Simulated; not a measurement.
# Hg4Fe4O12, PBE +U: a self-consistent calculation at fixed positions

Program: an electronic-structure code (development build), plane waves with its own PAW datasets. The cell is a known structure type with other elements put in, at an estimated volume. It was generated, and needn't be a real material.

## Input

Lengths are in Å, energies in eV and positions fractional. Keys for the starting density, mixing and convergence are left out.

```yaml
crystal:
  lattice:
    - [2.73035684, 4.72910901, 0.0]
    - [-2.73035684, 4.72910901, 0.0]
    - [0.0, -6.30547867, 9.06287729]
  atoms:
    - { symbol: Hg, position: [0.0, 0.0, 0.0] }
    - { symbol: Hg, position: [0.0, 0.0, 0.5] }
    - { symbol: Hg, position: [0.5, 0.5, 0.25] }
    - { symbol: Hg, position: [0.5, 0.5, 0.75] }
    - { symbol: Fe, position: [0.22125, 0.22125, 0.331875] }
    - { symbol: Fe, position: [0.22125, 0.22125, 0.831875] }
    - { symbol: Fe, position: [0.72125, 0.72125, 0.081875] }
    - { symbol: Fe, position: [0.72125, 0.72125, 0.581875] }
    - { symbol: O, position: [0.40118, 0.52208, 0.42962] }
    - { symbol: O, position: [0.40118, 0.52208, 0.92962] }
    - { symbol: O, position: [0.93598, 0.40118, 0.42962] }
    - { symbol: O, position: [0.93598, 0.40118, 0.92962] }
    - { symbol: O, position: [0.52208, 0.93598, 0.42962] }
    - { symbol: O, position: [0.52208, 0.93598, 0.92962] }
    - { symbol: O, position: [0.43598, 0.02208, 0.17962] }
    - { symbol: O, position: [0.43598, 0.02208, 0.67962] }
    - { symbol: O, position: [0.02208, 0.90118, 0.17962] }
    - { symbol: O, position: [0.02208, 0.90118, 0.67962] }
    - { symbol: O, position: [0.90118, 0.43598, 0.17962] }
    - { symbol: O, position: [0.90118, 0.43598, 0.67962] }
kpoints:
  mp_grid: { grid: [4, 4, 2], shift: [0.0, 0.0, 0.0] }
magnetization:
  spin_polarized: true
scf:
  occupations: { method: cold, width: 0.2173 }
hamiltonian:
  pseudopotentials: { kind: paw }
  xc: pbe
  hubbard:
    projectors: all-electron-ortho-atomic
    sites: [{ species: Fe, l: d, u: 3.26, j: 0.53 }]
basis:
  ecutwfc: 420
```

## Result

- Free energy: -79959.3307 eV per cell, -3997.9665 eV per atom (its zero depends on the PAW datasets)
- Energy extrapolated to zero smearing: -79959.3740 eV per cell
- Valence electrons: 216
- k-points at the start of the run: 20 (the crystal's symmetry wasn't imposed)
- Spin: collinear

Electrons near each atom are the smooth valence density's integral over a sphere (radii in Å: Hg 1.40, Fe 1.40, O 0.95). The spheres may overlap, only waves up to 11 Å⁻¹ are summed, and the values aren't ionic charges. The spin moments are the program's own, from other spheres that don't overlap.

| Atom | Electrons | Spin moment, μB |
|---|---|---|
| Hg 1 | 18.52 | 0.02 |
| Hg 2 | 18.52 | 0.02 |
| Hg 3 | 18.52 | 0.02 |
| Hg 4 | 18.52 | 0.02 |
| Fe 5 | 16.11 | 3.31 |
| Fe 6 | 16.11 | 3.31 |
| Fe 7 | 16.11 | 3.31 |
| Fe 8 | 16.11 | 3.31 |
| O 9 | 5.61 | 0.08 |
| O 10 | 5.61 | 0.08 |
| O 11 | 5.61 | 0.08 |
| O 12 | 5.61 | 0.08 |
| O 13 | 5.61 | 0.08 |
| O 14 | 5.61 | 0.08 |
| O 15 | 5.61 | 0.08 |
| O 16 | 5.61 | 0.08 |
| O 17 | 5.61 | 0.08 |
| O 18 | 5.61 | 0.08 |
| O 19 | 5.61 | 0.08 |
| O 20 | 5.61 | 0.08 |

Long-wave Fourier components of the smooth valence density, as its integral over the cell times exp(-iG·r), in electrons:

| h k l | d, Å | Re | Im |
|---|---|---|---|
| 0 1 -2 | 3.882 | 0.10 | 30.8 |
| 1 0 -2 | 3.882 | 0.10 | 30.8 |
| 1 1 0 | 3.882 | 0.10 | -30.8 |
| 0 1 2 | 2.760 | 69.7 | 16.0 |
| 1 0 2 | 2.760 | 69.7 | 16.0 |
| 1 1 -4 | 2.760 | 69.7 | -16.0 |
| 1 -1 0 | 2.730 | 69.6 | 0.00 |
| 1 2 -2 | 2.730 | 69.6 | 0.00 |
| 2 1 -2 | 2.730 | 69.6 | 0.00 |
| 1 -1 2 | 2.339 | -15.9 | 13.0 |
| 1 -1 -2 | 2.339 | 15.9 | 13.0 |
| 1 2 0 | 2.339 | -15.9 | 13.0 |
| 2 1 0 | 2.339 | 15.9 | -13.0 |
| 1 2 -4 | 2.339 | 15.9 | 13.0 |

This state isn't known to be the ground state.
